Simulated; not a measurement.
# GdSe, PBE: a self-consistent calculation at fixed positions

Program: an electronic-structure code (development build), plane waves with its own PAW datasets. The cell matches entry 9008640 of the Crystallography Open Database, at 0.982 times its volume per atom.

## Input

Lengths are in Å, energies in eV and positions fractional. Keys for the starting density, mixing and convergence are left out.

```yaml
crystal:
  lattice:
    - [0.0, 2.86806, 2.86806]
    - [2.86806, 0.0, 2.86806]
    - [2.86806, 2.86806, 0.0]
  atoms:
    - { symbol: Gd, position: [0.0, 0.0, 0.0] }
    - { symbol: Se, position: [0.5, 0.5, 0.5] }
kpoints:
  mp_grid: { grid: [5, 5, 5], shift: [0.0, 0.0, 0.0] }
magnetization:
  spin_polarized: false
scf:
  occupations: { method: fermi_dirac }
  lower_state_search: "off"
hamiltonian:
  pseudopotentials: { kind: paw }
  xc: pbe
basis:
  ecutwfc: 420
```

## Result

- Free energy: -14798.3363 eV per cell, -7399.1681 eV per atom (its zero depends on the PAW datasets)
- Energy extrapolated to zero smearing: -14797.9288 eV per cell
- Valence electrons: 34
- k-points at the start of the run: 10
- Spin: not polarised

Electrons near each atom are the smooth valence density's integral over a sphere (radii in Å: Gd 1.40, Se 1.40). The spheres may overlap, only waves up to 11 Å⁻¹ are summed, and the values aren't ionic charges.

| Atom | Electrons |
|---|---|
| Gd 1 | 15.90 |
| Se 2 | 15.26 |

Long-wave Fourier components of the smooth valence density, as its integral over the cell times exp(-iG·r), in electrons:

| h k l | d, Å | Re | Im |
|---|---|---|---|
| 0 0 1 | 3.312 | -0.19 | 0.00 |
| 0 1 0 | 3.312 | -0.19 | 0.00 |
| 1 0 0 | 3.312 | -0.19 | 0.00 |
| 1 1 1 | 3.312 | -0.19 | 0.00 |
| 0 1 1 | 2.868 | 20.7 | 0.00 |
| 1 0 1 | 2.868 | 20.7 | 0.00 |
| 1 1 0 | 2.868 | 20.7 | 0.00 |
| 0 1 -1 | 2.028 | 14.6 | 0.00 |
| 1 0 -1 | 2.028 | 14.6 | 0.00 |
| 1 1 2 | 2.028 | 14.6 | 0.00 |
| 1 2 1 | 2.028 | 14.6 | 0.00 |
| 1 -1 0 | 2.028 | 14.6 | 0.00 |
| 2 1 1 | 2.028 | 14.6 | 0.00 |
| 0 1 2 | 1.730 | -1.47 | 0.00 |

This state isn't known to be the ground state.
